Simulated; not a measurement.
# Sn2Ni6, r2SCAN with spin-orbit coupling: a self-consistent calculation at fixed positions

Program: an electronic-structure code (development build), plane waves with its own PAW datasets. The cell is a known structure type with other elements put in, at an estimated volume. It was generated, and needn't be a real material.

## Input

Lengths are in Å, energies in eV and positions fractional. Keys for the starting density, mixing and convergence are left out.

```yaml
crystal:
  lattice:
    - [5.113917, 0.0, 0.0]
    - [0.0, 5.113917, 0.0]
    - [0.0, 0.0, 5.113917]
  atoms:
    - { symbol: Sn, position: [0.0, 0.0, 0.0] }
    - { symbol: Sn, position: [0.5, 0.5, 0.5] }
    - { symbol: Ni, position: [0.25, 0.0, 0.5], spin: 2, spin_axis: [0.0, 0.0, 1.0] }
    - { symbol: Ni, position: [0.5, 0.75, 0.0], spin: 2, spin_axis: [0.0, 0.0, 1.0] }
    - { symbol: Ni, position: [0.75, 0.0, 0.5], spin: 2, spin_axis: [0.0, 0.0, 1.0] }
    - { symbol: Ni, position: [0.5, 0.25, 0.0], spin: 2, spin_axis: [0.0, 0.0, 1.0] }
    - { symbol: Ni, position: [0.0, 0.5, 0.75], spin: 2, spin_axis: [0.0, 0.0, 1.0] }
    - { symbol: Ni, position: [0.0, 0.5, 0.25], spin: 2, spin_axis: [0.0, 0.0, 1.0] }
kpoints:
  mp_grid: { grid: [4, 4, 4], shift: [0.5, 0.5, 0.5] }
magnetization:
  noncollinear: true
  spin_orbit: true
scf:
  occupations: { method: fermi_dirac }
hamiltonian:
  pseudopotentials: { kind: paw_fr }
  xc: r2scan
basis:
  ecutwfc: 500
```

## Result

- Free energy: -47116.5027 eV per cell, -5889.5628 eV per atom (its zero depends on the PAW datasets)
- Energy extrapolated to zero smearing: -47116.3222 eV per cell
- Valence electrons: 136
- k-points at the start of the run: 6
- Spin: spinor wavefunctions
- Total spin moment of the cell: about (0.0, 0.0, 2.7) μB

Electrons near each atom are the smooth valence density's integral over a sphere (radii in Å: Sn 1.40, Ni 1.38). The spheres may overlap, only waves up to 11 Å⁻¹ are summed, and the values aren't ionic charges. The spin moments are the program's own, under a smooth weight round each atom that overlaps its neighbours', so an atom can show some of a neighbour's spin and they needn't add up to the total.

| Atom | Electrons | Spin moment (x, y, z), μB |
|---|---|---|
| Sn 1 | 12.16 | 0.00, 0.00, -0.01 |
| Sn 2 | 12.16 | 0.00, 0.00, -0.01 |
| Ni 3 | 17.39 | 0.00, 0.00, 0.47 |
| Ni 4 | 17.39 | 0.00, 0.00, 0.47 |
| Ni 5 | 17.39 | 0.00, 0.00, 0.47 |
| Ni 6 | 17.39 | 0.00, 0.00, 0.47 |
| Ni 7 | 17.39 | 0.00, 0.00, 0.47 |
| Ni 8 | 17.39 | 0.00, 0.00, 0.47 |

Long-wave Fourier components of the smooth valence density, as the integral over the cell of the density times exp(-iG·r), in electrons:

| h k l | d, Å | Re | Im |
|---|---|---|---|
| 0 1 1 | 3.616 | -10.7 | 0.00 |
| 0 1 -1 | 3.616 | -10.7 | 0.00 |
| 1 0 1 | 3.616 | -10.7 | 0.00 |
| 1 0 -1 | 3.616 | -10.7 | 0.00 |
| 1 1 0 | 3.616 | -10.7 | 0.00 |
| 1 -1 0 | 3.616 | -10.7 | 0.00 |
| 0 0 2 | 2.557 | 39.0 | 0.00 |
| 0 2 0 | 2.557 | 39.0 | 0.00 |
| 2 0 0 | 2.557 | 39.0 | 0.00 |
| 0 1 2 | 2.287 | 46.4 | 0.00 |
| 0 1 -2 | 2.287 | 46.4 | 0.00 |
| 0 2 1 | 2.287 | -46.4 | 0.00 |
| 0 2 -1 | 2.287 | -46.4 | 0.00 |
| 1 0 2 | 2.287 | -46.4 | 0.00 |

This state isn't known to be the ground state.
